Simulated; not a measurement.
# Ni2HoSn2, PBE: a self-consistent calculation at fixed positions

Program: an electronic-structure code (development build), plane waves with its own PAW datasets. The cell is a known structure type with other elements put in, then strained and with its atoms displaced. It was generated, and needn't be a real material.

## Input

Lengths are in Å, energies in eV and positions fractional. Keys for the starting density, mixing and convergence are left out.

```yaml
crystal:
  lattice:
    - [0.011513, 4.4211, 0.029719]
    - [4.330738, 0.011513, 0.078429]
    - [2.076256, 2.180357, -5.324943]
  atoms:
    - { symbol: Ni, position: [0.722455, 0.284919, 0.485308] }
    - { symbol: Ni, position: [0.223653, 0.756773, 0.47042] }
    - { symbol: Ho, position: [0.976828, 0.968529, 0.012456] }
    - { symbol: Sn, position: [0.398933, 0.39489, 0.234014] }
    - { symbol: Sn, position: [0.586274, 0.614885, 0.7982] }
kpoints:
  mp_grid: { grid: [5, 5, 4], shift: [0.0, 0.5, 0.0] }
magnetization:
  spin_polarized: false
scf:
  occupations: { method: fermi_dirac }
  lower_state_search: "off"
hamiltonian:
  pseudopotentials: { kind: paw }
  xc: pbe
basis:
  ecutwfc: 420
```

## Result

- Free energy: -35044.9208 eV per cell, -7008.9842 eV per atom (its zero depends on the PAW datasets)
- Energy extrapolated to zero smearing: -35044.5204 eV per cell
- Valence electrons: 85
- k-points at the start of the run: 51
- Spin: not polarised

Electrons near each atom are the smooth valence density's integral over a sphere (radii in Å: Ni 1.38, Ho 1.40, Sn 1.40). The spheres may overlap, only waves up to 11 Å⁻¹ are summed, and the values aren't ionic charges.

| Atom | Electrons |
|---|---|
| Ni 1 | 17.49 |
| Ni 2 | 17.48 |
| Ho 3 | 18.90 |
| Sn 4 | 12.73 |
| Sn 5 | 12.55 |

Long-wave Fourier components of the smooth valence density, as its integral over the cell times exp(-iG·r), in electrons:

| h k l | d, Å | Re | Im |
|---|---|---|---|
| 0 0 1 | 5.376 | -10.1 | -6.41 |
| 1 0 0 | 4.108 | -1.11 | 1.54 |
| 1 0 1 | 4.070 | 0.39 | 1.47 |
| 0 1 0 | 4.066 | -2.57 | 4.03 |
| 0 1 1 | 3.967 | 4.46 | 4.00 |
| 1 1 1 | 3.100 | 2.99 | -2.66 |
| 1 -1 0 | 3.085 | 4.08 | -7.60 |
| 0 1 -1 | 2.810 | 20.7 | 3.76 |
| 1 0 -1 | 2.802 | 19.6 | 3.75 |
| 1 0 2 | 2.766 | 23.1 | -0.41 |
| 1 1 0 | 2.727 | 42.0 | 5.34 |
| 0 1 2 | 2.713 | 14.5 | -1.73 |
| 1 -1 1 | 2.695 | 37.2 | 9.29 |
| 0 0 2 | 2.688 | 23.7 | 7.84 |

This state isn't known to be the ground state.
